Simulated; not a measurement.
# ZnBr2, a composed functional: a self-consistent calculation at fixed positions

Program: an electronic-structure code (development build), plane waves with its own PAW datasets. The cell is a known structure type with other elements put in, then strained and with its atoms displaced. It was generated, and needn't be a real material.

## Input

Lengths are in Å, energies in eV and positions fractional. Keys for the starting density, mixing and convergence are left out.

```yaml
crystal:
  lattice:
    - [3.976822, -0.060311, 0.057347]
    - [-2.040642, 3.376775, -0.020354]
    - [0.088246, 0.014782, 6.006982]
  atoms:
    - { symbol: Zn, position: [0.03627, 0.020013, 0.045843] }
    - { symbol: Br, position: [0.302941, 0.621172, 0.235737] }
    - { symbol: Br, position: [0.658344, 0.31687, 0.795057] }
kpoints:
  mp_grid: { grid: [5, 5, 3], shift: [0.0, 0.5, 0.0] }
magnetization:
  spin_polarized: false
scf:
  occupations: { method: gaussian, width: 0.0786 }
  lower_state_search: "off"
hamiltonian:
  pseudopotentials: { kind: paw }
  xc: { exchange: b88, correlation: pbe }
basis:
  ecutwfc: 420
```

## Result

- Free energy: -8920.1114 eV per cell, -2973.3705 eV per atom (its zero depends on the PAW datasets)
- Energy extrapolated to zero smearing: -8920.1114 eV per cell
- Valence electrons: 26
- k-points at the start of the run: 38
- Spin: not polarised

Electrons near each atom are the smooth valence density's integral over a sphere (radii in Å: Zn 1.40, Br 1.40). The spheres may overlap, only waves up to 11 Å⁻¹ are summed, and the values aren't ionic charges.

| Atom | Electrons |
|---|---|
| Zn 1 | 11.15 |
| Br 2 | 6.17 |
| Br 3 | 6.08 |

Long-wave Fourier components of the smooth valence density, as its integral over the cell times exp(-iG·r), in electrons:

| h k l | d, Å | Re | Im |
|---|---|---|---|
| 0 0 1 | 6.005 | 12.3 | -3.14 |
| 1 -1 0 | 3.464 | 5.47 | -0.66 |
| 1 0 0 | 3.371 | 5.58 | -2.37 |
| 0 1 0 | 3.345 | 4.84 | -1.89 |
| 1 -1 1 | 3.030 | 12.2 | -3.97 |
| 0 0 2 | 3.002 | 1.90 | -3.57 |
| 1 0 1 | 2.975 | 1.78 | -4.29 |
| 1 -1 -1 | 2.972 | 2.79 | 1.41 |
| 0 1 1 | 2.929 | 11.3 | -2.96 |
| 0 1 -1 | 2.916 | 3.40 | -0.13 |
| 1 0 -1 | 2.906 | 12.4 | 1.44 |
| 1 -1 2 | 2.295 | 7.67 | -5.10 |
| 1 0 2 | 2.274 | 5.03 | -5.12 |
| 1 -1 -2 | 2.244 | 6.47 | 3.23 |

This state isn't known to be the ground state.
